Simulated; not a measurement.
# Au2Rh2P2, PBE: a self-consistent calculation at fixed positions

Program: an electronic-structure code (development build), plane waves with its own PAW datasets. The cell is a known structure type with other elements put in, then strained and with its atoms displaced. It was generated, and needn't be a real material.

## Input

Lengths are in Å, energies in eV and positions fractional. Keys for the starting density, mixing and convergence are left out.

```yaml
crystal:
  lattice:
    - [3.726607, -0.030672, 0.014757]
    - [-0.030672, 3.695008, 0.029209]
    - [0.025596, 0.050665, 6.581452]
  atoms:
    - { symbol: Au, position: [0.737882, 0.235501, 0.008174] }
    - { symbol: Au, position: [0.236706, 0.762203, 0.000761] }
    - { symbol: Rh, position: [0.272926, 0.245661, 0.358463] }
    - { symbol: Rh, position: [0.746509, 0.745248, 0.645033] }
    - { symbol: P, position: [0.238435, 0.251451, 0.759582] }
    - { symbol: P, position: [0.751284, 0.772513, 0.257758] }
kpoints:
  mp_grid: { grid: [5, 5, 3], shift: [0.5, 0.5, 0.0] }
magnetization:
  spin_polarized: false
scf:
  occupations: { method: fermi_dirac }
  lower_state_search: "off"
hamiltonian:
  pseudopotentials: { kind: paw }
  xc: pbe
basis:
  ecutwfc: 420
```

## Result

- Free energy: -40613.2749 eV per cell, -6768.8792 eV per atom (its zero depends on the PAW datasets)
- Energy extrapolated to zero smearing: -40613.2215 eV per cell
- Valence electrons: 82
- k-points at the start of the run: 38
- Spin: not polarised

Electrons near each atom are the smooth valence density's integral over a sphere (radii in Å: Au 1.40, Rh 1.40, P 1.39). The spheres may overlap, only waves up to 11 Å⁻¹ are summed, and the values aren't ionic charges.

| Atom | Electrons |
|---|---|
| Au 1 | 18.41 |
| Au 2 | 18.40 |
| Rh 3 | 16.08 |
| Rh 4 | 16.07 |
| P 5 | 4.88 |
| P 6 | 4.88 |

Long-wave Fourier components of the smooth valence density, as its integral over the cell times exp(-iG·r), in electrons:

| h k l | d, Å | Re | Im |
|---|---|---|---|
| 0 0 1 | 6.581 | 14.9 | -0.75 |
| 1 0 0 | 3.726 | -1.77 | 0.14 |
| 0 1 0 | 3.694 | 2.59 | -0.01 |
| 0 0 2 | 3.290 | 15.7 | -0.85 |
| 1 0 1 | 3.254 | -11.9 | 1.15 |
| 0 1 1 | 3.243 | -12.3 | -0.88 |
| 1 0 -1 | 3.231 | 14.4 | -1.36 |
| 0 1 -1 | 3.200 | 16.4 | 0.88 |
| 1 -1 0 | 2.646 | 0.80 | -2.95 |
| 1 1 0 | 2.602 | -0.78 | 2.48 |
| 0 1 2 | 2.477 | 17.9 | 0.14 |
| 1 0 2 | 2.476 | 18.5 | -1.44 |
| 1 -1 -1 | 2.459 | -28.6 | -1.12 |
| 1 0 -2 | 2.457 | -17.7 | 0.56 |

This state isn't known to be the ground state.
